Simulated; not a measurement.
# Sr2TeC2, PBE with spin-orbit coupling: a self-consistent calculation at fixed positions

Program: an electronic-structure code (development build), plane waves with its own PAW datasets. The cell is a known structure type with other elements put in, at an estimated volume. It was generated, and needn't be a real material.

## Input

Lengths are in Å, energies in eV and positions fractional. Keys for the starting density, mixing and convergence are left out.

```yaml
crystal:
  lattice:
    - [-3.161171, 3.161171, 3.161871]
    - [3.161171, -3.161171, 3.161871]
    - [3.161171, 3.161171, -3.161871]
  atoms:
    - { symbol: Sr, position: [0.75, 0.25, 0.5] }
    - { symbol: Sr, position: [0.25, 0.75, 0.5] }
    - { symbol: Te, position: [0.5, 0.5, 0.0] }
    - { symbol: C, position: [0.89724, 0.89724, 0.0] }
    - { symbol: C, position: [0.10276, 0.10276, 0.0] }
kpoints:
  mp_grid: { grid: [4, 4, 4], shift: [0.5, 0.5, 0.5] }
magnetization:
  noncollinear: true
  spin_orbit: true
scf:
  occupations: { method: fermi_dirac }
hamiltonian:
  pseudopotentials: { kind: paw_fr }
  xc: pbe
basis:
  ecutwfc: 420
```

## Result

- Free energy: -14571.9484 eV per cell, -2914.3897 eV per atom (its zero depends on the PAW datasets)
- Energy extrapolated to zero smearing: -14571.8824 eV per cell
- Valence electrons: 44
- k-points at the start of the run: 11
- Spin: spinor wavefunctions, with every site's spin moment under 0.01 μB

Electrons near each atom are the smooth valence density's integral over a sphere (radii in Å: Sr 1.40, Te 1.40, C 1.06). The spheres may overlap, only waves up to 11 Å⁻¹ are summed, and the values aren't ionic charges.

| Atom | Electrons |
|---|---|
| Sr 1 | 8.09 |
| Sr 2 | 8.09 |
| Te 3 | 14.06 |
| C 4 | 4.02 |
| C 5 | 4.02 |

Long-wave Fourier components of the smooth valence density, as its integral over the cell times exp(-iG·r), in electrons:

| h k l | d, Å | Re | Im |
|---|---|---|---|
| 0 1 0 | 4.471 | -7.21 | 0.00 |
| 0 1 -1 | 4.471 | -7.21 | 0.00 |
| 1 0 0 | 4.471 | -7.21 | 0.00 |
| 1 0 -1 | 4.471 | -7.21 | 0.00 |
| 0 0 1 | 4.471 | 5.25 | 0.00 |
| 1 -1 0 | 4.471 | 5.25 | 0.00 |
| 1 1 -1 | 3.162 | 1.77 | 0.00 |
| 1 -1 1 | 3.161 | 24.6 | 0.00 |
| 1 -1 -1 | 3.161 | 24.6 | 0.00 |
| 0 2 -1 | 2.582 | 16.6 | 0.00 |
| 1 1 0 | 2.582 | 16.6 | 0.00 |
| 1 1 -2 | 2.582 | 16.6 | 0.00 |
| 2 0 -1 | 2.582 | 16.6 | 0.00 |
| 0 1 1 | 2.581 | -4.97 | 0.00 |

This state isn't known to be the ground state.
